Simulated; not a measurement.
# Rb2KF6V, r2SCAN: a self-consistent calculation at fixed positions

Program: an electronic-structure code (development build), plane waves with its own PAW datasets. The cell is a slab in vacuum. It was generated, and needn't be a real material.

## Input

Lengths are in Å, energies in eV and positions fractional. Keys for the starting density, mixing and convergence are left out.

```yaml
crystal:
  lattice:
    - [6.219992, 0.0, 0.0]
    - [-3.141905, 5.269759, 0.0]
    - [0.0, 0.0, 20.75291716]
  atoms:
    - { symbol: Rb, position: [0.891405, 0.142747, 0.46700489] }
    - { symbol: Rb, position: [0.524554, 0.463256, 0.58727551] }
    - { symbol: K, position: [0.547576, 0.449087, 0.40958097] }
    - { symbol: F, position: [0.038362, 0.931004, 0.58237982] }
    - { symbol: F, position: [0.047888, 0.508406, 0.59041903] }
    - { symbol: F, position: [0.332793, 0.628951, 0.47711034] }
    - { symbol: F, position: [0.334273, 0.073965, 0.47873319] }
    - { symbol: F, position: [0.490497, 0.979234, 0.58806529] }
    - { symbol: F, position: [0.936784, 0.663764, 0.47352459] }
    - { symbol: V, position: [0.195859, 0.779862, 0.52887015] }
kpoints:
  mp_grid: { grid: [4, 4, 1], shift: [0.0, 0.5, 0.0] }
magnetization:
  spin_polarized: false
scf:
  occupations: { method: fermi_dirac }
  lower_state_search: "off"
hamiltonian:
  pseudopotentials: { kind: paw }
  xc: r2scan
efield:
  axis: 3
  dipole_correction: true
  amplitude: -0.151
basis:
  ecutwfc: 500
```

## Result

- Free energy: -15884.5212 eV per cell, -1588.4521 eV per atom (its zero depends on the PAW datasets)
- Energy extrapolated to zero smearing: -15884.3354 eV per cell
- Valence electrons: 82
- k-points at the start of the run: 8
- Spin: not polarised

Electrons near each atom are the smooth valence density's integral over a sphere (radii in Å: Rb 1.40, K 1.40, F 0.96, V 1.40). The spheres may overlap, only waves up to 11 Å⁻¹ are summed, and the values aren't ionic charges.

| Atom | Electrons |
|---|---|
| Rb 1 | 7.44 |
| Rb 2 | 7.44 |
| K 3 | 7.86 |
| F 4 | 6.70 |
| F 5 | 6.71 |
| F 6 | 6.77 |
| F 7 | 6.77 |
| F 8 | 6.69 |
| F 9 | 6.79 |
| V 10 | 13.28 |

Long-wave Fourier components of the smooth valence density, as its integral over the cell times exp(-iG·r), in electrons:

| h k l | d, Å | Re | Im |
|---|---|---|---|
| 0 0 1 | 20.753 | -74.8 | 8.30 |
| 0 0 2 | 10.377 | 55.7 | -13.5 |
| 0 0 3 | 6.918 | -31.3 | 13.2 |
| 1 -1 0 | 5.371 | -8.58 | -14.2 |
| 1 0 0 | 5.343 | 1.08 | -15.7 |
| 0 1 0 | 5.270 | -2.96 | 13.1 |
| 1 -1 1 | 5.200 | 10.1 | 7.47 |
| 1 -1 -1 | 5.200 | 7.55 | 18.3 |
| 0 0 4 | 5.188 | 8.97 | -7.31 |
| 1 0 1 | 5.174 | 2.06 | 18.2 |
| 1 0 -1 | 5.174 | -6.10 | 12.5 |
| 0 1 1 | 5.108 | -2.29 | -9.75 |
| 0 1 -1 | 5.108 | 5.86 | -16.0 |
| 1 -1 2 | 4.770 | -11.8 | -0.26 |

This state isn't known to be the ground state.
